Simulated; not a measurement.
# Sr2CuO2Cl2, PBE: a self-consistent calculation at fixed positions

Program: an electronic-structure code (development build), plane waves with its own PAW datasets. The cell matches entry 2002194 of the Crystallography Open Database, at 0.984 times its volume per atom.

## Input

Lengths are in Å, energies in eV and positions fractional. Keys for the starting density, mixing and convergence are left out.

```yaml
crystal:
  lattice:
    - [0.0, 3.953416, 0.0]
    - [3.953416, 0.0, 0.0]
    - [1.976708, 1.976708, -7.766597]
  atoms:
    - { symbol: Sr, position: [0.3922, 0.3922, 0.2156] }
    - { symbol: Sr, position: [0.6078, 0.6078, 0.7844] }
    - { symbol: Cu, position: [0.0, 0.0, 0.0] }
    - { symbol: O, position: [0.5, 0.0, 0.0] }
    - { symbol: O, position: [0.0, 0.5, 0.0] }
    - { symbol: Cl, position: [0.1832, 0.1832, 0.6336] }
    - { symbol: Cl, position: [0.8168, 0.8168, 0.3664] }
kpoints:
  mp_grid: { grid: [5, 5, 3], shift: [0.5, 0.5, 0.5] }
magnetization:
  spin_polarized: false
scf:
  occupations: { method: fermi_dirac }
  lower_state_search: "off"
hamiltonian:
  pseudopotentials: { kind: paw }
  xc: pbe
basis:
  ecutwfc: 420
```

## Result

- Free energy: -17017.0094 eV per cell, -2431.0013 eV per atom (its zero depends on the PAW datasets)
- Energy extrapolated to zero smearing: -17016.9835 eV per cell
- Valence electrons: 65
- k-points at the start of the run: 24
- Spin: not polarised

Electrons near each atom are the smooth valence density's integral over a sphere (radii in Å: Sr 1.40, Cu 1.40, O 0.95, Cl 1.28). The spheres may overlap, only waves up to 11 Å⁻¹ are summed, and the values aren't ionic charges.

| Atom | Electrons |
|---|---|
| Sr 1 | 8.10 |
| Sr 2 | 8.10 |
| Cu 3 | 18.99 |
| O 4 | 5.67 |
| O 5 | 5.67 |
| Cl 6 | 6.26 |
| Cl 7 | 6.26 |

Long-wave Fourier components of the smooth valence density, as its integral over the cell times exp(-iG·r), in electrons:

| h k l | d, Å | Re | Im |
|---|---|---|---|
| 0 0 1 | 7.767 | 25.0 | 0.00 |
| 0 0 2 | 3.883 | 14.3 | 0.00 |
| 0 1 0 | 3.831 | 10.4 | 0.00 |
| 0 1 1 | 3.831 | 10.4 | 0.00 |
| 1 0 0 | 3.831 | 10.4 | 0.00 |
| 1 0 1 | 3.831 | 10.4 | 0.00 |
| 0 1 2 | 3.142 | 11.9 | 0.00 |
| 0 1 -1 | 3.142 | 11.9 | 0.00 |
| 1 0 2 | 3.142 | 11.9 | 0.00 |
| 1 0 -1 | 3.142 | 11.9 | 0.00 |
| 1 1 1 | 2.796 | 20.3 | 0.00 |
| 1 -1 0 | 2.796 | 20.3 | 0.00 |
| 1 1 0 | 2.630 | 3.25 | 0.00 |
| 1 1 2 | 2.630 | 3.25 | 0.00 |

This state isn't known to be the ground state.
